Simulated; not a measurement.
# Sr2F2Zn2P2Pd3LuB, a composed functional: a self-consistent calculation at fixed positions

Program: an electronic-structure code (development build), plane waves with its own PAW datasets. The cell is a stack of two films. It was generated, and needn't be a real material.

## Input

Lengths are in Å, energies in eV and positions fractional. Keys for the starting density, mixing and convergence are left out.

```yaml
crystal:
  lattice:
    - [3.955873, 0.069517, -0.043294]
    - [0.069517, 4.044814, -0.065622]
    - [-0.144915, -0.219653, 13.30658]
  atoms:
    - { symbol: Sr, position: [0.411974, 0.366807, 0.390715] }
    - { symbol: Sr, position: [0.880331, 0.899437, 0.590535] }
    - { symbol: F, position: [0.404524, 0.868403, 0.498647] }
    - { symbol: F, position: [0.877086, 0.359499, 0.498491] }
    - { symbol: Zn, position: [0.370614, 0.890056, 0.174117] }
    - { symbol: Zn, position: [0.870204, 0.44586, 0.178328] }
    - { symbol: P, position: [0.844756, 0.874195, 0.269444] }
    - { symbol: P, position: [0.382829, 0.415587, 0.054631] }
    - { symbol: Pd, position: [0.16882, 0.218097, 0.916976] }
    - { symbol: Pd, position: [0.660267, 0.170412, 0.768105] }
    - { symbol: Pd, position: [0.150465, 0.639963, 0.761347] }
    - { symbol: Lu, position: [0.694238, 0.668455, 0.915038] }
    - { symbol: B, position: [0.201124, 0.186303, 0.774209] }
kpoints:
  mp_grid: { grid: [5, 5, 2], shift: [0.0, 0.0, 0.0] }
magnetization:
  spin_polarized: false
scf:
  occupations: { method: fermi_dirac, width: 0.0783 }
  lower_state_search: "off"
hamiltonian:
  pseudopotentials: { kind: paw }
  xc: { exchange: { rpw86: 0.38, b88: 0.62 }, correlation: pbe }
basis:
  ecutwfc: 420
```

## Result

- Free energy: -52901.3147 eV per cell, -4069.3319 eV per atom (its zero depends on the PAW datasets)
- Energy extrapolated to zero smearing: -52901.2925 eV per cell
- Valence electrons: 150
- k-points at the start of the run: 26
- Spin: not polarised

Electrons near each atom are the smooth valence density's integral over a sphere (radii in Å: Sr 1.40, F 0.96, Zn 1.40, P 1.39, Pd 1.40, Lu 1.40, B 1.15). The spheres may overlap, only waves up to 11 Å⁻¹ are summed, and the values aren't ionic charges.

| Atom | Electrons |
|---|---|
| Sr 1 | 8.09 |
| Sr 2 | 8.31 |
| F 3 | 6.77 |
| F 4 | 6.77 |
| Zn 5 | 11.53 |
| Zn 6 | 11.61 |
| P 7 | 4.95 |
| P 8 | 5.04 |
| Pd 9 | 18.02 |
| Pd 10 | 17.92 |
| Pd 11 | 17.82 |
| Lu 12 | 23.15 |
| B 13 | 4.02 |

Long-wave Fourier components of the smooth valence density, as its integral over the cell times exp(-iG·r), in electrons:

| h k l | d, Å | Re | Im |
|---|---|---|---|
| 0 0 1 | 13.299 | 25.1 | 30.7 |
| 0 0 2 | 6.649 | -11.0 | 22.4 |
| 0 0 3 | 4.433 | -34.7 | 9.37 |
| 0 1 0 | 4.041 | -9.37 | 2.68 |
| 1 0 0 | 3.953 | -0.59 | 7.39 |
| 0 1 -1 | 3.902 | -10.6 | 1.95 |
| 0 1 1 | 3.833 | -9.46 | 3.07 |
| 1 0 -1 | 3.812 | 2.84 | -4.24 |
| 1 0 1 | 3.768 | -5.92 | 7.36 |
| 0 1 -2 | 3.504 | -8.70 | 10.5 |
| 1 0 -2 | 3.430 | -2.21 | 9.19 |
| 0 1 2 | 3.405 | 4.11 | -9.68 |
| 1 0 2 | 3.367 | -5.54 | -4.44 |
| 0 0 4 | 3.325 | 9.46 | 28.6 |

This state isn't known to be the ground state.
